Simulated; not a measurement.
# La5Sb2O6, a composed functional: a self-consistent calculation at fixed positions

Program: an electronic-structure code (development build), plane waves with its own PAW datasets. The cell is a crystal's, with a point defect. It was generated, and needn't be a real material.

## Input

Lengths are in Å, energies in eV and positions fractional. Keys for the starting density, mixing and convergence are left out.

```yaml
crystal:
  lattice:
    - [-0.123573, 4.343719, 0.051937]
    - [7.065872, -2.380413, 0.014119]
    - [-1.164793, 2.065659, -10.596061]
  atoms:
    - { symbol: La, position: [0.537958, 0.79744, 0.573535] }
    - { symbol: La, position: [0.608287, 0.365064, 0.103389] }
    - { symbol: La, position: [0.420613, 0.639184, 0.886707] }
    - { symbol: La, position: [0.152063, 0.087957, 0.80632] }
    - { symbol: La, position: [0.804698, 0.90824, 0.222627] }
    - { symbol: Sb, position: [0.114619, 0.580787, 0.344313] }
    - { symbol: Sb, position: [0.846546, 0.435566, 0.686977] }
    - { symbol: O, position: [0.194085, 0.005879, 0.57814] }
    - { symbol: O, position: [0.83052, 0.037074, 0.413424] }
    - { symbol: O, position: [0.424343, 0.076366, 0.208415] }
    - { symbol: O, position: [0.52596, 0.922222, 0.802138] }
    - { symbol: O, position: [0.12622, 0.264803, 0.977181] }
    - { symbol: O, position: [0.860196, 0.676356, 0.016447] }
kpoints:
  mp_grid: { grid: [5, 3, 2], shift: [0.0, 0.0, 0.0] }
magnetization:
  spin_polarized: false
scf:
  occupations: { method: fermi_dirac }
  lower_state_search: "off"
hamiltonian:
  pseudopotentials: { kind: paw }
  xc: { exchange: r2scan, correlation: pbe }
basis:
  ecutwfc: 500
```

## Result

- Free energy: -47743.8588 eV per cell, -3672.6045 eV per atom (its zero depends on the PAW datasets)
- Energy extrapolated to zero smearing: -47743.7311 eV per cell
- Valence electrons: 121
- k-points at the start of the run: 16
- Spin: not polarised

Electrons near each atom are the smooth valence density's integral over a sphere (radii in Å: La 1.40, Sb 1.40, O 0.95). The spheres may overlap, only waves up to 11 Å⁻¹ are summed, and the values aren't ionic charges.

| Atom | Electrons |
|---|---|
| La 1 | 8.11 |
| La 2 | 8.11 |
| La 3 | 8.19 |
| La 4 | 8.36 |
| La 5 | 8.29 |
| Sb 6 | 13.01 |
| Sb 7 | 13.06 |
| O 8 | 5.53 |
| O 9 | 5.55 |
| O 10 | 5.61 |
| O 11 | 5.73 |
| O 12 | 5.72 |
| O 13 | 5.64 |

Long-wave Fourier components of the smooth valence density, as its integral over the cell times exp(-iG·r), in electrons:

| h k l | d, Å | Re | Im |
|---|---|---|---|
| 0 0 1 | 10.613 | 2.81 | 5.56 |
| 0 1 0 | 6.953 | 0.74 | 7.65 |
| 0 1 -1 | 6.133 | -8.77 | -7.20 |
| 0 1 1 | 5.543 | -3.27 | -9.04 |
| 0 0 2 | 5.306 | -11.4 | 0.64 |
| 0 1 -2 | 4.462 | 4.85 | 2.99 |
| 1 -1 1 | 4.140 | 13.9 | -5.18 |
| 1 -1 0 | 4.126 | -6.88 | 1.75 |
| 1 0 0 | 4.040 | 5.81 | 3.06 |
| 0 1 2 | 4.011 | -11.9 | 1.81 |
| 1 0 1 | 3.957 | -5.61 | -3.59 |
| 1 -1 2 | 3.634 | -8.85 | 2.91 |
| 1 0 -1 | 3.617 | -8.10 | 3.24 |
| 1 -1 -1 | 3.607 | 13.0 | -5.68 |

This state isn't known to be the ground state.
